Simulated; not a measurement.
# As2Ag2K4, PBE with spin-orbit coupling: a self-consistent calculation at fixed positions

Program: an electronic-structure code (development build), plane waves with its own PAW datasets. The cell is a known structure type with other elements put in, at an estimated volume. It was generated, and needn't be a real material.

## Input

Lengths are in Å, energies in eV and positions fractional. Keys for the starting density, mixing and convergence are left out.

```yaml
crystal:
  lattice:
    - [4.916413, 3.854772, 0.0]
    - [4.916413, -3.854772, 0.0]
    - [0.0, 0.0, -5.976049]
  atoms:
    - { symbol: As, position: [0.24794, 0.75206, 0.75] }
    - { symbol: As, position: [0.75206, 0.24794, 0.25] }
    - { symbol: Ag, position: [0.5, 0.5, 0.0] }
    - { symbol: Ag, position: [0.5, 0.5, 0.5] }
    - { symbol: K, position: [0.69043, 0.96835, 0.75] }
    - { symbol: K, position: [0.30957, 0.03165, 0.25] }
    - { symbol: K, position: [0.96835, 0.69043, 0.25] }
    - { symbol: K, position: [0.03165, 0.30957, 0.75] }
kpoints:
  mp_grid: { grid: [3, 3, 3], shift: [0.5, 0.5, 0.0] }
magnetization:
  noncollinear: true
  spin_orbit: true
scf:
  occupations: { method: cold, width: 0.0116 }
hamiltonian:
  pseudopotentials: { kind: paw_fr }
  xc: pbe
basis:
  ecutwfc: 420
```

## Result

- Free energy: -31052.5840 eV per cell, -3881.5730 eV per atom (its zero depends on the PAW datasets)
- Energy extrapolated to zero smearing: -31052.5840 eV per cell
- Valence electrons: 104
- k-points at the start of the run: 8
- Spin: spinor wavefunctions, with every site's spin moment under 0.01 μB

Electrons near each atom are the smooth valence density's integral over a sphere (radii in Å: As 1.40, Ag 1.40, K 1.40). The spheres may overlap, only waves up to 11 Å⁻¹ are summed, and the values aren't ionic charges.

| Atom | Electrons |
|---|---|
| As 1 | 14.17 |
| As 2 | 14.17 |
| Ag 3 | 18.19 |
| Ag 4 | 18.19 |
| K 5 | 7.85 |
| K 6 | 7.85 |
| K 7 | 7.85 |
| K 8 | 7.85 |

Long-wave Fourier components of the smooth valence density, as the integral over the cell of the density times exp(-iG·r), in electrons:

| h k l | d, Å | Re | Im |
|---|---|---|---|
| 0 1 0 | 6.067 | -24.5 | 0.00 |
| 1 0 0 | 6.067 | -24.5 | 0.00 |
| 1 1 0 | 4.916 | 43.1 | 0.00 |
| 0 1 1 | 4.258 | -15.1 | 0.00 |
| 0 1 -1 | 4.258 | 15.1 | 0.00 |
| 1 0 1 | 4.258 | 15.1 | 0.00 |
| 1 0 -1 | 4.258 | -15.1 | 0.00 |
| 1 -1 0 | 3.855 | 1.52 | 0.00 |
| 1 -1 1 | 3.239 | -20.5 | 0.00 |
| 1 -1 -1 | 3.239 | 20.5 | 0.00 |
| 0 2 0 | 3.034 | 7.14 | 0.00 |
| 2 0 0 | 3.034 | 7.14 | 0.00 |
| 1 2 0 | 3.016 | -38.0 | 0.00 |
| 2 1 0 | 3.016 | -38.0 | 0.00 |

This state isn't known to be the ground state.
